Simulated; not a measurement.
# P4Ir4Ba2, a composed functional: a self-consistent calculation at fixed positions

Program: an electronic-structure code (development build), plane waves with its own PAW datasets. The cell is strained, with displaced atoms. It was generated, and needn't be a real material.

## Input

Lengths are in Å, energies in eV and positions fractional. Keys for the starting density, mixing and convergence are left out.

```yaml
crystal:
  lattice:
    - [-1.954459, 1.94775, 6.217747]
    - [3.901212, -0.004308, -0.001066]
    - [-0.008616, 7.810628, -0.008865]
  atoms:
    - { symbol: P, position: [0.67981, 0.324266, 0.312274] }
    - { symbol: P, position: [0.702852, 0.342553, 0.813254] }
    - { symbol: P, position: [0.306803, 0.686329, 0.179468] }
    - { symbol: P, position: [0.311917, 0.629998, 0.66397] }
    - { symbol: Ir, position: [0.500906, 0.227918, 0.615267] }
    - { symbol: Ir, position: [0.506978, 0.247484, 0.118166] }
    - { symbol: Ir, position: [0.487897, 0.733964, 0.897946] }
    - { symbol: Ir, position: [0.522897, 0.779405, 0.353386] }
    - { symbol: Ba, position: [0.000849, 0.047528, 0.990215] }
    - { symbol: Ba, position: [0.990572, 0.997342, 0.505211] }
kpoints:
  mp_grid: { grid: [3, 5, 3], shift: [0.0, 0.5, 0.5] }
magnetization:
  spin_polarized: false
scf:
  occupations: { method: gaussian, width: 0.0459 }
  lower_state_search: "off"
hamiltonian:
  pseudopotentials: { kind: paw }
  xc: { exchange: { slater: 0.61, rpbe: 0.39 }, correlation: pbesol }
basis:
  ecutwfc: 420
```

## Result

- Free energy: -61518.4192 eV per cell, -6151.8419 eV per atom (its zero depends on the PAW datasets)
- Energy extrapolated to zero smearing: -61518.4169 eV per cell
- Valence electrons: 108
- k-points at the start of the run: 23
- Spin: not polarised

Electrons near each atom are the smooth valence density's integral over a sphere (radii in Å: P 1.39, Ir 1.40, Ba 1.40). The spheres may overlap, only waves up to 11 Å⁻¹ are summed, and the values aren't ionic charges.

| Atom | Electrons |
|---|---|
| P 1 | 6.09 |
| P 2 | 5.19 |
| P 3 | 5.70 |
| P 4 | 5.20 |
| Ir 5 | 16.48 |
| Ir 6 | 16.74 |
| Ir 7 | 16.49 |
| Ir 8 | 16.75 |
| Ba 9 | 7.41 |
| Ba 10 | 7.41 |

Long-wave Fourier components of the smooth valence density, as its integral over the cell times exp(-iG·r), in electrons:

| h k l | d, Å | Re | Im |
|---|---|---|---|
| 0 0 1 | 7.457 | 2.51 | -2.71 |
| 1 0 0 | 6.219 | -49.9 | 2.14 |
| 1 0 1 | 5.679 | -0.08 | 2.25 |
| 1 0 -1 | 4.201 | -4.24 | -5.09 |
| 0 0 2 | 3.728 | 5.62 | -1.14 |
| 1 0 2 | 3.724 | 1.55 | 0.30 |
| 1 -1 0 | 3.723 | 0.44 | 1.85 |
| 0 1 0 | 3.722 | 6.78 | -1.71 |
| 1 -1 1 | 3.459 | 2.32 | 4.00 |
| 0 1 1 | 3.453 | -0.70 | -0.68 |
| 2 0 1 | 3.232 | -2.36 | 0.21 |
| 0 1 -1 | 3.220 | -5.08 | 2.79 |
| 1 -1 -1 | 3.216 | -0.66 | 1.91 |
| 2 0 0 | 3.110 | 41.7 | -1.93 |

This state isn't known to be the ground state.
